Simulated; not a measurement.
# Sr2AgO2Cl2, PBE: a self-consistent calculation at fixed positions

Program: an electronic-structure code (development build), plane waves with its own PAW datasets. The cell is a known structure type with other elements put in, then strained and with its atoms displaced. It was generated, and needn't be a real material.

## Input

Lengths are in Å, energies in eV and positions fractional. Keys for the starting density, mixing and convergence are left out.

```yaml
crystal:
  lattice:
    - [0.010973, 4.119587, -0.027796]
    - [4.113287, 0.010973, 0.000291]
    - [2.061558, 2.119885, -8.154641]
  atoms:
    - { symbol: Sr, position: [0.399624, 0.376161, 0.247064] }
    - { symbol: Sr, position: [0.585669, 0.570648, 0.79008] }
    - { symbol: Ag, position: [0.077759, 0.993736, 0.995642] }
    - { symbol: O, position: [0.513668, 0.97986, 0.979604] }
    - { symbol: O, position: [0.001818, 0.517165, 0.993523] }
    - { symbol: Cl, position: [0.182203, 0.163977, 0.632858] }
    - { symbol: Cl, position: [0.871903, 0.800952, 0.365474] }
kpoints:
  mp_grid: { grid: [5, 5, 3], shift: [0.0, 0.0, 0.5] }
magnetization:
  spin_polarized: false
scf:
  occupations: { method: fermi_dirac }
  lower_state_search: "off"
hamiltonian:
  pseudopotentials: { kind: paw }
  xc: pbe
basis:
  ecutwfc: 420
```

## Result

- Free energy: -17979.6148 eV per cell, -2568.5164 eV per atom (its zero depends on the PAW datasets)
- Energy extrapolated to zero smearing: -17979.5993 eV per cell
- Valence electrons: 65
- k-points at the start of the run: 38
- Spin: not polarised

Electrons near each atom are the smooth valence density's integral over a sphere (radii in Å: Sr 1.40, Ag 1.40, O 0.95, Cl 1.28). The spheres may overlap, only waves up to 11 Å⁻¹ are summed, and the values aren't ionic charges.

| Atom | Electrons |
|---|---|
| Sr 1 | 7.96 |
| Sr 2 | 8.05 |
| Ag 3 | 18.80 |
| O 4 | 5.75 |
| O 5 | 5.63 |
| Cl 6 | 6.24 |
| Cl 7 | 6.25 |

Long-wave Fourier components of the smooth valence density, as its integral over the cell times exp(-iG·r), in electrons:

| h k l | d, Å | Re | Im |
|---|---|---|---|
| 0 0 1 | 8.140 | 23.3 | 1.23 |
| 0 0 2 | 4.070 | 12.6 | 5.30 |
| 1 0 1 | 4.006 | 7.52 | -6.49 |
| 0 1 0 | 3.988 | 8.89 | 0.56 |
| 0 1 1 | 3.988 | 10.1 | 2.66 |
| 1 0 0 | 3.981 | 8.27 | -7.92 |
| 1 0 2 | 3.303 | 11.8 | -6.27 |
| 0 1 -1 | 3.278 | 10.2 | 1.40 |
| 0 1 2 | 3.278 | 11.9 | 1.74 |
| 1 0 -1 | 3.260 | 8.24 | -3.57 |
| 1 1 1 | 2.918 | 17.8 | -5.00 |
| 1 -1 0 | 2.903 | 17.2 | -8.59 |
| 1 1 2 | 2.755 | -3.27 | -5.39 |
| 1 -1 1 | 2.743 | -1.88 | -4.75 |

This state isn't known to be the ground state.
